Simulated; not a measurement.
# DyC2K, r2SCAN +U: a self-consistent calculation at fixed positions

Program: an electronic-structure code (development build), plane waves with its own PAW datasets. The cell is a known structure type with other elements put in, at an estimated volume. It was generated, and needn't be a real material.

## Input

Lengths are in Å, energies in eV and positions fractional. Keys for the starting density, mixing and convergence are left out.

```yaml
crystal:
  lattice:
    - [-4.1429, 0.0, 0.0]
    - [0.0, -2.618472, 3.509568]
    - [0.0, 2.618472, 3.509568]
  symmetry: { detect: false, time_reversal: true }
  atoms:
    - { symbol: Dy, position: [0.0, 0.0, 0.0] }
    - { symbol: C, position: [0.5, 0.145, 0.453] }
    - { symbol: C, position: [0.5, 0.453, 0.145] }
    - { symbol: K, position: [0.5, 0.622, 0.622] }
kpoints:
  mp_grid: { grid: [4, 4, 4], shift: [0.5, 0.5, 0.5] }
magnetization:
  spin_polarized: false
scf:
  occupations: { method: cold, width: 0.0383 }
hamiltonian:
  pseudopotentials: { kind: paw }
  xc: r2scan
  hubbard:
    projectors: all-electron-ortho-atomic
    sites: [{ species: C, l: p, u_eff: 3.14 }]
basis:
  ecutwfc: 500
```

## Result

- Free energy: -12648.4387 eV per cell, -3162.1097 eV per atom (its zero depends on the PAW datasets)
- Energy extrapolated to zero smearing: -12648.4361 eV per cell
- Valence electrons: 37
- k-points at the start of the run: 32
- Spin: not polarised

Electrons near each atom are the smooth valence density's integral over a sphere (radii in Å: Dy 1.40, C 1.06, K 1.40). The spheres may overlap, only waves up to 11 Å⁻¹ are summed, and the values aren't ionic charges.

| Atom | Electrons |
|---|---|
| Dy 1 | 17.70 |
| C 2 | 3.63 |
| C 3 | 3.64 |
| K 4 | 8.38 |

Eigenvalues of the Hubbard occupation matrices (for one spin):

- C 2 2p: 0.46 0.55 0.57
- C 3 2p: 0.46 0.55 0.56

Long-wave Fourier components of the smooth valence density, as its integral over the cell times exp(-iG·r), in electrons:

| h k l | d, Å | Re | Im |
|---|---|---|---|
| 0 0 1 | 4.197 | 9.58 | 1.11 |
| 0 1 0 | 4.197 | 9.60 | 1.10 |
| 1 0 0 | 4.143 | 2.43 | 0.00 |
| 0 1 1 | 3.510 | 9.51 | -2.42 |
| 1 0 1 | 2.949 | 16.9 | -1.12 |
| 1 0 -1 | 2.949 | 16.9 | 1.12 |
| 1 1 0 | 2.949 | 16.9 | -1.12 |
| 1 -1 0 | 2.949 | 16.9 | 1.12 |
| 1 1 1 | 2.678 | 14.7 | 2.24 |
| 1 -1 -1 | 2.678 | 14.7 | -2.24 |
| 0 1 -1 | 2.619 | 14.2 | -0.02 |
| 1 1 -1 | 2.213 | 7.36 | 0.00 |
| 1 -1 1 | 2.213 | 7.36 | 0.00 |
| 0 1 2 | 2.136 | 12.8 | 3.36 |

This state isn't known to be the ground state.
